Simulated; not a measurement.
# Hf10Te10Ge10, PBE: a self-consistent calculation at fixed positions

Program: an electronic-structure code (development build), plane waves with its own PAW datasets. The cell is a slab in vacuum. It was generated, and needn't be a real material.

## Input

Lengths are in Å, energies in eV and positions fractional. Keys for the starting density, mixing and convergence are left out.

```yaml
crystal:
  lattice:
    - [8.497451, 0.0, 0.0]
    - [0.083006, -3.866097, 0.0]
    - [0.0, 0.0, 30.00306]
  atoms:
    - { symbol: Hf, position: [0.238265, 0.505188, 0.031436] }
    - { symbol: Hf, position: [0.22618, 0.454313, 0.160869] }
    - { symbol: Hf, position: [0.224736, 0.404211, 0.294756] }
    - { symbol: Hf, position: [0.214302, 0.387489, 0.42223] }
    - { symbol: Hf, position: [0.20112, 0.354754, 0.557995] }
    - { symbol: Hf, position: [0.753408, 0.977629, 0.09759] }
    - { symbol: Hf, position: [0.7442, 0.930198, 0.226534] }
    - { symbol: Hf, position: [0.740452, 0.897581, 0.36054] }
    - { symbol: Hf, position: [0.727733, 0.856449, 0.491918] }
    - { symbol: Hf, position: [0.723356, 0.836231, 0.621915] }
    - { symbol: Te, position: [0.620715, 0.481652, 0.032469] }
    - { symbol: Te, position: [0.62273, 0.450375, 0.163457] }
    - { symbol: Te, position: [0.599463, 0.426309, 0.293717] }
    - { symbol: Te, position: [0.601319, 0.39125, 0.425046] }
    - { symbol: Te, position: [0.588096, 0.352149, 0.557277] }
    - { symbol: Te, position: [0.370291, 0.96452, 0.099365] }
    - { symbol: Te, position: [0.365776, 0.94024, 0.228615] }
    - { symbol: Te, position: [0.35509, 0.918697, 0.360333] }
    - { symbol: Te, position: [0.344548, 0.844791, 0.488823] }
    - { symbol: Te, position: [0.350613, 0.831918, 0.620242] }
    - { symbol: Ge, position: [0.000106, 0.00063, 0.031691] }
    - { symbol: Ge, position: [0.989622, 0.943086, 0.164931] }
    - { symbol: Ge, position: [0.984161, 0.936121, 0.293368] }
    - { symbol: Ge, position: [0.975769, 0.868631, 0.427902] }
    - { symbol: Ge, position: [0.967341, 0.850278, 0.55897] }
    - { symbol: Ge, position: [0.990944, 0.483779, 0.098568] }
    - { symbol: Ge, position: [0.980727, 0.433959, 0.228796] }
    - { symbol: Ge, position: [0.983374, 0.392248, 0.359245] }
    - { symbol: Ge, position: [0.975691, 0.367351, 0.490811] }
    - { symbol: Ge, position: [0.968126, 0.301421, 0.623462] }
kpoints:
  mp_grid: { grid: [2, 5, 1], shift: [0.0, 0.5, 0.0] }
magnetization:
  spin_polarized: false
scf:
  occupations: { method: fermi_dirac, width: 0.0166 }
  lower_state_search: "off"
hamiltonian:
  pseudopotentials: { kind: paw }
  xc: pbe
basis:
  ecutwfc: 420
```

## Result

- Free energy: -269975.9985 eV per cell, -8999.2000 eV per atom (its zero depends on the PAW datasets)
- Energy extrapolated to zero smearing: -269975.9928 eV per cell
- Valence electrons: 560
- k-points at the start of the run: 6
- Spin: not polarised

Electrons near each atom are the smooth valence density's integral over a sphere (radii in Å: Hf 1.40, Te 1.40, Ge 1.40). The spheres may overlap, only waves up to 11 Å⁻¹ are summed, and the values aren't ionic charges.

| Atom | Electrons |
|---|---|
| Hf 1 | 23.77 |
| Hf 2 | 23.96 |
| Hf 3 | 23.93 |
| Hf 4 | 23.98 |
| Hf 5 | 23.91 |
| Hf 6 | 23.92 |
| Hf 7 | 23.97 |
| Hf 8 | 23.89 |
| Hf 9 | 23.92 |
| Hf 10 | 23.80 |
| Te 11 | 14.12 |
| Te 12 | 14.27 |
| Te 13 | 14.22 |
| Te 14 | 14.24 |
| Te 15 | 14.21 |
| Te 16 | 14.22 |
| Te 17 | 14.22 |
| Te 18 | 14.26 |
| Te 19 | 14.21 |
| Te 20 | 14.13 |
| Ge 21 | 12.85 |
| Ge 22 | 13.14 |
| Ge 23 | 13.09 |
| Ge 24 | 13.09 |
| Ge 25 | 13.10 |
| Ge 26 | 13.09 |
| Ge 27 | 13.10 |
| Ge 28 | 13.10 |
| Ge 29 | 13.07 |
| Ge 30 | 12.89 |

Long-wave Fourier components of the smooth valence density, as the integral over the cell of the density times exp(-iG·r), in electrons:

| h k l | d, Å | Re | Im |
|---|---|---|---|
| 0 0 1 | 30.003 | -111 | -213 |
| 0 0 2 | 15.002 | 63.5 | -94.7 |
| 0 0 3 | 10.001 | -9.13 | -1.26 |
| 1 0 0 | 8.495 | 40.4 | 5.05 |
| 1 0 1 | 8.174 | -11.7 | -29.9 |
| 1 0 -1 | 8.174 | -2.06 | 4.58 |
| 0 0 4 | 7.501 | -28.0 | -59.6 |
| 1 0 2 | 7.392 | 16.2 | -15.6 |
| 1 0 -2 | 7.392 | -4.99 | -3.18 |
| 1 0 3 | 6.475 | -7.43 | -5.69 |
| 1 0 -3 | 6.475 | 0.35 | -3.75 |
| 0 0 5 | 6.001 | 33.9 | -30.3 |
| 1 0 4 | 5.623 | -9.70 | -19.7 |
| 1 0 -4 | 5.623 | 8.12 | -9.61 |

This state isn't known to be the ground state.
